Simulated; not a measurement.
# O4Bi2IEr, PBE: a self-consistent calculation at fixed positions

Program: an electronic-structure code (development build), plane waves with its own PAW datasets. The cell matches entry 1521899 of the Crystallography Open Database, at 0.990 times its volume per atom.

## Input

Lengths are in Å, energies in eV and positions fractional. Keys for the starting density, mixing and convergence are left out.

```yaml
crystal:
  lattice:
    - [3.877064, 0.0, 0.0]
    - [0.0, 3.877064, 0.0]
    - [0.0, 0.0, 9.523208]
  atoms:
    - { symbol: O, position: [0.0, 0.5, 0.1395] }
    - { symbol: O, position: [0.5, 0.0, 0.1395] }
    - { symbol: O, position: [0.0, 0.5, 0.8605] }
    - { symbol: O, position: [0.5, 0.0, 0.8605] }
    - { symbol: Bi, position: [0.5, 0.5, 0.258] }
    - { symbol: Bi, position: [0.5, 0.5, 0.742] }
    - { symbol: I, position: [0.0, 0.0, 0.5] }
    - { symbol: Er, position: [0.0, 0.0, 0.0] }
kpoints:
  mp_grid: { grid: [5, 5, 2], shift: [0.5, 0.5, 0.5] }
magnetization:
  spin_polarized: false
scf:
  occupations: { method: fermi_dirac }
  lower_state_search: "off"
hamiltonian:
  pseudopotentials: { kind: paw }
  xc: pbe
basis:
  ecutwfc: 420
```

## Result

- Free energy: -46665.6745 eV per cell, -5833.2093 eV per atom (its zero depends on the PAW datasets)
- Energy extrapolated to zero smearing: -46665.3825 eV per cell
- Valence electrons: 93
- k-points at the start of the run: 6
- Spin: not polarised

Electrons near each atom are the smooth valence density's integral over a sphere (radii in Å: O 0.95, Bi 1.40, I 1.40, Er 1.40). The spheres may overlap, only waves up to 11 Å⁻¹ are summed, and the values aren't ionic charges.

| Atom | Electrons |
|---|---|
| O 1 | 5.68 |
| O 2 | 5.68 |
| O 3 | 5.68 |
| O 4 | 5.68 |
| Bi 5 | 12.74 |
| Bi 6 | 12.74 |
| I 7 | 15.12 |
| Er 8 | 20.05 |

Long-wave Fourier components of the smooth valence density, as its integral over the cell times exp(-iG·r), in electrons:

| h k l | d, Å | Re | Im |
|---|---|---|---|
| 0 0 1 | 9.523 | 18.4 | 0.00 |
| 0 0 2 | 4.762 | 5.62 | 0.00 |
| 0 1 0 | 3.877 | 9.41 | 0.00 |
| 1 0 0 | 3.877 | 9.41 | 0.00 |
| 0 1 1 | 3.591 | 5.50 | 0.00 |
| 0 1 -1 | 3.591 | 5.50 | 0.00 |
| 1 0 1 | 3.591 | 5.50 | 0.00 |
| 1 0 -1 | 3.591 | 5.50 | 0.00 |
| 0 0 3 | 3.174 | -9.36 | 0.00 |
| 0 1 2 | 3.006 | 40.3 | 0.00 |
| 0 1 -2 | 3.006 | 40.3 | 0.00 |
| 1 0 2 | 3.006 | 40.3 | 0.00 |
| 1 0 -2 | 3.006 | 40.3 | 0.00 |
| 1 1 0 | 2.741 | 20.1 | 0.00 |

This state isn't known to be the ground state.
